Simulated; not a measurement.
# ClLuO4Bi2, a composed functional: a self-consistent calculation at fixed positions

Program: an electronic-structure code (development build), plane waves with its own PAW datasets. The cell is strained, with displaced atoms. It was generated, and needn't be a real material.

## Input

Lengths are in Å, energies in eV and positions fractional. Keys for the starting density, mixing and convergence are left out.

```yaml
crystal:
  lattice:
    - [3.886758, 0.006839, 0.002801]
    - [0.006839, 3.913177, 0.000862]
    - [0.006487, 0.001997, 9.027615]
  atoms:
    - { symbol: Cl, position: [0.005289, 0.937079, 0.487842] }
    - { symbol: Lu, position: [0.016239, 0.997164, 0.013488] }
    - { symbol: O, position: [0.497036, 0.015202, 0.852453] }
    - { symbol: O, position: [0.091398, 0.516866, 0.862156] }
    - { symbol: O, position: [0.576587, 0.974712, 0.146659] }
    - { symbol: O, position: [0.992866, 0.502367, 0.14292] }
    - { symbol: Bi, position: [0.536701, 0.540266, 0.732287] }
    - { symbol: Bi, position: [0.473257, 0.47113, 0.284908] }
kpoints:
  mp_grid: { grid: [5, 5, 2], shift: [0.5, 0.5, 0.5] }
magnetization:
  spin_polarized: false
scf:
  occupations: { method: gaussian, width: 0.1251 }
  lower_state_search: "off"
hamiltonian:
  pseudopotentials: { kind: paw }
  xc: { exchange: { rpbe: 0.84, pbe: 0.16 }, correlation: lyp }
basis:
  ecutwfc: 420
```

## Result

- Free energy: -42886.8758 eV per cell, -5360.8595 eV per atom (its zero depends on the PAW datasets)
- Energy extrapolated to zero smearing: -42886.8758 eV per cell
- Valence electrons: 86
- k-points at the start of the run: 25
- Spin: not polarised

Electrons near each atom are the smooth valence density's integral over a sphere (radii in Å: Cl 1.28, Lu 1.40, O 0.95, Bi 1.40). The spheres may overlap, only waves up to 11 Å⁻¹ are summed, and the values aren't ionic charges.

| Atom | Electrons |
|---|---|
| Cl 1 | 6.22 |
| Lu 2 | 23.01 |
| O 3 | 5.70 |
| O 4 | 5.72 |
| O 5 | 5.71 |
| O 6 | 5.70 |
| Bi 7 | 12.78 |
| Bi 8 | 12.60 |

Long-wave Fourier components of the smooth valence density, as its integral over the cell times exp(-iG·r), in electrons:

| h k l | d, Å | Re | Im |
|---|---|---|---|
| 0 0 1 | 9.028 | 27.1 | -2.32 |
| 0 0 2 | 4.514 | 0.21 | -0.44 |
| 0 1 0 | 3.913 | 4.75 | 3.81 |
| 1 0 0 | 3.887 | 4.77 | -1.80 |
| 0 1 1 | 3.591 | 14.4 | -2.45 |
| 0 1 -1 | 3.590 | 20.5 | 1.10 |
| 1 0 1 | 3.572 | 17.9 | -5.15 |
| 1 0 -1 | 3.568 | 17.1 | 1.15 |
| 0 0 3 | 3.009 | 4.16 | -6.08 |
| 0 1 2 | 2.957 | 35.0 | -3.07 |
| 0 1 -2 | 2.956 | 31.9 | 4.79 |
| 1 0 2 | 2.947 | 40.4 | -7.63 |
| 1 0 -2 | 2.943 | 29.5 | 2.33 |
| 1 1 0 | 2.763 | 16.3 | 3.13 |

This state isn't known to be the ground state.
